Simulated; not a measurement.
# B2U, PBE: a self-consistent calculation at fixed positions

Program: an electronic-structure code (development build), plane waves with its own PAW datasets. The cell matches entry 1510847 of the Crystallography Open Database, at 1.020 times its volume per atom.

## Input

Lengths are in Å, energies in eV and positions fractional. Keys for the starting density, mixing and convergence are left out.

```yaml
crystal:
  lattice:
    - [3.150896, 0.0, 0.0]
    - [-1.575448, 2.728756, 0.0]
    - [0.0, 0.0, 4.015631]
  atoms:
    - { symbol: B, position: [0.3333, 0.6667, 0.5] }
    - { symbol: B, position: [0.6666, 0.3333, 0.5] }
    - { symbol: U, position: [0.0, 0.0, 0.0] }
kpoints:
  mp_grid: { grid: [7, 7, 5], shift: [0.0, 0.0, 0.5] }
magnetization:
  spin_polarized: false
scf:
  occupations: { method: fermi_dirac }
  lower_state_search: "off"
hamiltonian:
  pseudopotentials: { kind: paw }
  xc: pbe
basis:
  ecutwfc: 420
```

## Result

- Free energy: -14404.1181 eV per cell, -4801.3727 eV per atom (its zero depends on the PAW datasets)
- Energy extrapolated to zero smearing: -14404.0575 eV per cell
- Valence electrons: 20
- k-points at the start of the run: 48
- Spin: not polarised

Electrons near each atom are the smooth valence density's integral over a sphere (radii in Å: B 1.15, U 1.40). The spheres may overlap, only waves up to 11 Å⁻¹ are summed, and the values aren't ionic charges.

| Atom | Electrons |
|---|---|
| B 1 | 3.21 |
| B 2 | 3.21 |
| U 3 | 11.20 |

Long-wave Fourier components of the smooth valence density, as the integral over the cell of the density times exp(-iG·r), in electrons:

| h k l | d, Å | Re | Im |
|---|---|---|---|
| 0 0 1 | 4.016 | 4.14 | 0.00 |
| 0 1 0 | 2.729 | 3.27 | 0.00 |
| 1 0 0 | 2.729 | 3.27 | 0.00 |
| 1 -1 0 | 2.729 | 3.27 | 0.00 |
| 0 1 1 | 2.257 | 3.61 | 0.00 |
| 0 1 -1 | 2.257 | 3.61 | 0.00 |
| 1 0 1 | 2.257 | 3.61 | 0.00 |
| 1 0 -1 | 2.257 | 3.61 | 0.00 |
| 1 -1 1 | 2.257 | 3.61 | 0.00 |
| 1 -1 -1 | 2.257 | 3.61 | 0.00 |
| 0 0 2 | 2.008 | 2.97 | 0.00 |
| 0 1 2 | 1.617 | 0.48 | 0.00 |
| 0 1 -2 | 1.617 | 0.48 | 0.00 |
| 1 0 2 | 1.617 | 0.48 | 0.00 |

This state isn't known to be the ground state.
